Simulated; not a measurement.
# La2Ni2O4, PBE: a self-consistent calculation at fixed positions

Program: an electronic-structure code (development build), plane waves with its own PAW datasets. The cell is a known structure type with other elements put in, at an estimated volume. It was generated, and needn't be a real material.

## Input

Lengths are in Å, energies in eV and positions fractional. Keys for the starting density, mixing and convergence are left out.

```yaml
crystal:
  lattice:
    - [3.602824, 0.0, 0.0]
    - [1.801412, -8.230859, 0.0]
    - [0.0, 0.0, -3.93886]
  atoms:
    - { symbol: La, position: [0.331, 0.338, 0.75] }
    - { symbol: La, position: [0.669, 0.662, 0.25] }
    - { symbol: Ni, position: [0.061, 0.878, 0.75] }
    - { symbol: Ni, position: [0.939, 0.122, 0.25] }
    - { symbol: O, position: [0.945, 0.11, 0.75] }
    - { symbol: O, position: [0.055, 0.89, 0.25] }
    - { symbol: O, position: [0.181, 0.638, 0.75] }
    - { symbol: O, position: [0.819, 0.362, 0.25] }
kpoints:
  mp_grid: { grid: [5, 3, 5], shift: [0.0, 0.5, 0.5] }
magnetization:
  spin_polarized: false
scf:
  occupations: { method: fermi_dirac }
  lower_state_search: "off"
hamiltonian:
  pseudopotentials: { kind: paw }
  xc: pbe
basis:
  ecutwfc: 420
```

## Result

- Free energy: -26455.3537 eV per cell, -3306.9192 eV per atom (its zero depends on the PAW datasets)
- Energy extrapolated to zero smearing: -26455.3148 eV per cell
- Valence electrons: 82
- k-points at the start of the run: 24
- Spin: not polarised

Electrons near each atom are the smooth valence density's integral over a sphere (radii in Å: La 1.40, Ni 1.38, O 0.95). The spheres may overlap, only waves up to 11 Å⁻¹ are summed, and the values aren't ionic charges.

| Atom | Electrons |
|---|---|
| La 1 | 8.26 |
| La 2 | 8.26 |
| Ni 3 | 18.08 |
| Ni 4 | 18.08 |
| O 5 | 5.68 |
| O 6 | 5.68 |
| O 7 | 5.64 |
| O 8 | 5.64 |

Long-wave Fourier components of the smooth valence density, as its integral over the cell times exp(-iG·r), in electrons:

| h k l | d, Å | Re | Im |
|---|---|---|---|
| 0 1 0 | 8.231 | 16.5 | 0.00 |
| 0 2 0 | 4.115 | -4.13 | 0.00 |
| 0 1 1 | 3.553 | -12.7 | 0.00 |
| 0 1 -1 | 3.553 | 12.7 | 0.00 |
| 1 0 0 | 3.519 | 35.1 | 0.00 |
| 1 1 0 | 3.519 | 35.1 | 0.00 |
| 1 2 0 | 3.012 | 15.0 | 0.00 |
| 1 -1 0 | 3.012 | 15.0 | 0.00 |
| 0 2 1 | 2.846 | -16.0 | 0.00 |
| 0 2 -1 | 2.846 | 16.0 | 0.00 |
| 0 3 0 | 2.744 | -7.46 | 0.00 |
| 1 0 1 | 2.624 | 19.6 | 0.00 |
| 1 0 -1 | 2.624 | -19.6 | 0.00 |
| 1 1 1 | 2.624 | -19.6 | 0.00 |

This state isn't known to be the ground state.
